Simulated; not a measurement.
# Tm2N2, PBEsol: a self-consistent calculation at fixed positions

Program: an electronic-structure code (development build), plane waves with its own PAW datasets. The cell is a known structure type with other elements put in, at an estimated volume. It was generated, and needn't be a real material.

## Input

Lengths are in Å, energies in eV and positions fractional. Keys for the starting density, mixing and convergence are left out.

```yaml
crystal:
  lattice:
    - [0.0, 4.850276, 4.850276]
    - [2.425138, 0.0, 2.425138]
    - [2.425138, 2.425138, 0.0]
  atoms:
    - { symbol: Tm, position: [0.0, 0.0, 0.0], spin: 1.59, spin_axis: [0.0, 0.0, 1.0] }
    - { symbol: "N", position: [0.25, 0.5, 0.5] }
    - { symbol: Tm, position: [0.5, 0.0, 0.0], spin: 1.59, spin_axis: [0.86603, 0.0, -0.5] }
    - { symbol: "N", position: [0.75, 0.5, 0.5] }
kpoints:
  mp_grid: { grid: [3, 6, 6], shift: [0.5, 0.0, 0.0] }
magnetization:
  noncollinear: true
  spin_orbit: false
scf:
  occupations: { method: fermi_dirac }
hamiltonian:
  pseudopotentials: { kind: paw }
  xc: pbesol
basis:
  ecutwfc: 420
```

## Result

The moments were held by a constraint that the input above leaves out: spin_locking {"lock_directions": true}.

- Free energy: -26353.9825 eV per cell, -6588.4956 eV per atom (its zero depends on the PAW datasets)
- Energy extrapolated to zero smearing: -26353.7556 eV per cell
- Valence electrons: 56
- k-points at the start of the run: 16
- Spin: spinor wavefunctions
- Total spin moment of the cell: about (1.6, 0.0, 0.9) μB

Electrons near each atom are the smooth valence density's integral over a sphere (radii in Å: Tm 1.40, N 1.02). The spheres may overlap, only waves up to 11 Å⁻¹ are summed, and the values aren't ionic charges. The spin moments are the program's own, under a smooth weight round each atom that overlaps its neighbours', so an atom can show some of a neighbour's spin and they needn't add up to the total.

| Atom | Electrons | Spin moment (x, y, z), μB |
|---|---|---|
| Tm 1 | 20.99 | 0.00, 0.00, 1.65 |
| N 2 | 4.74 | 0.06, 0.00, 0.04 |
| Tm 3 | 20.99 | 1.43, 0.00, -0.82 |
| N 4 | 4.74 | 0.06, 0.00, 0.04 |

Long-wave Fourier components of the smooth valence density, as its integral over the cell times exp(-iG·r), in electrons:

| h k l | d, Å | Re | Im |
|---|---|---|---|
| 0 0 1 | 2.800 | 23.6 | 0.00 |
| 0 1 0 | 2.800 | 23.6 | 0.00 |
| 2 0 0 | 2.800 | 23.6 | 0.00 |
| 2 1 1 | 2.800 | 23.6 | 0.00 |
| 0 1 1 | 2.425 | 32.8 | 0.00 |
| 2 0 1 | 2.425 | 32.8 | 0.00 |
| 2 1 0 | 2.425 | 32.8 | 0.00 |
| 2 2 1 | 1.715 | 22.2 | 0.00 |
| 4 1 1 | 1.715 | 22.2 | 0.00 |
| 0 1 -1 | 1.715 | 22.2 | 0.00 |
| 2 0 -1 | 1.715 | 22.2 | 0.00 |
| 2 1 2 | 1.715 | 22.2 | 0.00 |
| 2 -1 0 | 1.715 | 22.2 | 0.00 |
| 0 1 2 | 1.462 | 13.7 | 0.00 |

An open f shell has many self-consistent states, and a run often ends in a higher one.
